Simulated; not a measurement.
# Cs2SbAgCl6, r2SCANh: a self-consistent calculation at fixed positions

Program: an electronic-structure code (development build), plane waves with its own PAW datasets. The cell matches entry 1546185 of the Crystallography Open Database, at 1.026 times its volume per atom.

## Input

Lengths are in Å, energies in eV and positions fractional. Keys for the starting density, mixing and convergence are left out.

```yaml
crystal:
  lattice:
    - [0.0, 5.378152, 5.378152]
    - [5.378152, 0.0, 5.378152]
    - [5.378152, 5.378152, 0.0]
  atoms:
    - { symbol: Cs, position: [0.25, 0.25, 0.25] }
    - { symbol: Cs, position: [0.75, 0.75, 0.75] }
    - { symbol: Sb, position: [0.0, 0.0, 0.0] }
    - { symbol: Ag, position: [0.5, 0.5, 0.5] }
    - { symbol: Cl, position: [0.75373, 0.24627, 0.24627] }
    - { symbol: Cl, position: [0.24627, 0.75373, 0.24627] }
    - { symbol: Cl, position: [0.24627, 0.75373, 0.75373] }
    - { symbol: Cl, position: [0.75373, 0.24627, 0.75373] }
    - { symbol: Cl, position: [0.24627, 0.24627, 0.75373] }
    - { symbol: Cl, position: [0.75373, 0.75373, 0.24627] }
kpoints:
  mp_grid: { grid: [2, 2, 2], shift: [0, 0, 0] }
magnetization:
  spin_polarized: false
scf:
  occupations: { method: fermi_dirac }
hamiltonian:
  pseudopotentials: { kind: paw }
  xc: r2scanh
basis:
  ecutwfc: 500
```

## Result

The hybrid ran on the mesh above. Its free energy and density were then corrected to a 3×3×3 mesh, by adding the change that an r2SCAN run showed between the two meshes.

- Free energy: -31990.7507 eV per cell, -3199.0751 eV per atom (its zero depends on the PAW datasets)
- Valence electrons: 94
- k-points at the start of the run: 3
- Spin: not polarised

Electrons near each atom are the smooth valence density's integral over a sphere (radii in Å: Cs 1.40, Sb 1.40, Ag 1.40, Cl 1.28). The spheres may overlap, only waves up to 11 Å⁻¹ are summed, and the values aren't ionic charges.

| Atom | Electrons |
|---|---|
| Cs 1 | 6.67 |
| Cs 2 | 6.67 |
| Sb 3 | 12.76 |
| Ag 4 | 17.86 |
| Cl 5 | 6.22 |
| Cl 6 | 6.22 |
| Cl 7 | 6.22 |
| Cl 8 | 6.22 |
| Cl 9 | 6.22 |
| Cl 10 | 6.22 |

Long-wave Fourier components of the smooth valence density, as its integral over the cell times exp(-iG·r), in electrons:

| h k l | d, Å | Re | Im |
|---|---|---|---|
| 0 0 1 | 6.210 | -3.50 | 0.00 |
| 0 1 0 | 6.210 | -3.50 | 0.00 |
| 1 0 0 | 6.210 | -3.50 | 0.00 |
| 1 1 1 | 6.210 | -3.50 | 0.00 |
| 0 1 1 | 5.378 | 27.8 | 0.00 |
| 1 0 1 | 5.378 | 27.8 | 0.00 |
| 1 1 0 | 5.378 | 27.8 | 0.00 |
| 0 1 -1 | 3.803 | 24.2 | 0.00 |
| 1 0 -1 | 3.803 | 24.2 | 0.00 |
| 1 1 2 | 3.803 | 24.2 | 0.00 |
| 1 2 1 | 3.803 | 24.2 | 0.00 |
| 1 -1 0 | 3.803 | 24.2 | 0.00 |
| 2 1 1 | 3.803 | 24.2 | 0.00 |
| 0 1 2 | 3.243 | -4.27 | 0.00 |

This state isn't known to be the ground state.
